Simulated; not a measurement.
# Sc6Pt2Ni, PBE: a self-consistent calculation at fixed positions

Program: an electronic-structure code (development build), plane waves with its own PAW datasets. The cell is a crystal's, with a point defect. It was generated, and needn't be a real material.

## Input

Lengths are in Å, energies in eV and positions fractional. Keys for the starting density, mixing and convergence are left out.

```yaml
crystal:
  lattice:
    - [0.02432, -0.02274, 6.657614]
    - [5.417845, -3.892153, 3.361355]
    - [5.314296, 3.780265, -3.322191]
  atoms:
    - { symbol: Sc, position: [0.489684, 0.0033, 0.496013] }
    - { symbol: Sc, position: [0.998993, 0.005584, 0.496844] }
    - { symbol: Sc, position: [0.495413, 0.503159, 0.002062] }
    - { symbol: Sc, position: [0.994843, 0.499659, 0.994651] }
    - { symbol: Pt, position: [0.500854, 0.000134, 0.003376] }
    - { symbol: Sc, position: [0.507047, 0.492346, 0.508871] }
    - { symbol: Sc, position: [0.994228, 0.503015, 0.495418] }
    - { symbol: Pt, position: [0.006135, 0.99134, 0.004415] }
    - { symbol: Ni, position: [0.480817, 0.769947, 0.15633] }
kpoints:
  mp_grid: { grid: [4, 3, 3], shift: [0.0, 0.5, 0.5] }
magnetization:
  spin_polarized: false
scf:
  occupations: { method: fermi_dirac }
  lower_state_search: "off"
hamiltonian:
  pseudopotentials: { kind: paw }
  xc: pbe
basis:
  ecutwfc: 420
```

## Result

- Free energy: -43695.8820 eV per cell, -4855.0980 eV per atom (its zero depends on the PAW datasets)
- Energy extrapolated to zero smearing: -43695.5974 eV per cell
- Valence electrons: 120
- k-points at the start of the run: 19
- Spin: not polarised

Electrons near each atom are the smooth valence density's integral over a sphere (radii in Å: Sc 1.40, Pt 1.40, Ni 1.38). The spheres may overlap, only waves up to 11 Å⁻¹ are summed, and the values aren't ionic charges.

| Atom | Electrons |
|---|---|
| Sc 1 | 9.19 |
| Sc 2 | 9.18 |
| Sc 3 | 9.38 |
| Sc 4 | 9.18 |
| Pt 5 | 16.86 |
| Sc 6 | 9.23 |
| Sc 7 | 9.27 |
| Pt 8 | 16.62 |
| Ni 9 | 18.20 |

Long-wave Fourier components of the smooth valence density, as its integral over the cell times exp(-iG·r), in electrons:

| h k l | d, Å | Re | Im |
|---|---|---|---|
| 0 1 0 | 6.290 | 15.3 | 16.9 |
| 0 0 1 | 6.168 | 22.5 | -14.7 |
| 1 1 0 | 5.675 | -0.03 | -17.2 |
| 1 0 -1 | 5.639 | -7.47 | -15.0 |
| 0 1 1 | 5.365 | 27.6 | 7.53 |
| 1 1 -1 | 5.038 | 13.5 | -8.44 |
| 1 0 0 | 5.005 | -16.0 | -2.19 |
| 0 1 -1 | 3.824 | 0.03 | 12.6 |
| 1 2 0 | 3.708 | 14.7 | -1.47 |
| 1 -1 -1 | 3.675 | -13.9 | 5.28 |
| 1 1 1 | 3.645 | -12.2 | -7.19 |
| 1 0 -2 | 3.638 | 7.24 | -14.8 |
| 2 1 -1 | 3.329 | -2.24 | 6.13 |
| 0 2 1 | 3.266 | 5.43 | 14.1 |

This state isn't known to be the ground state.
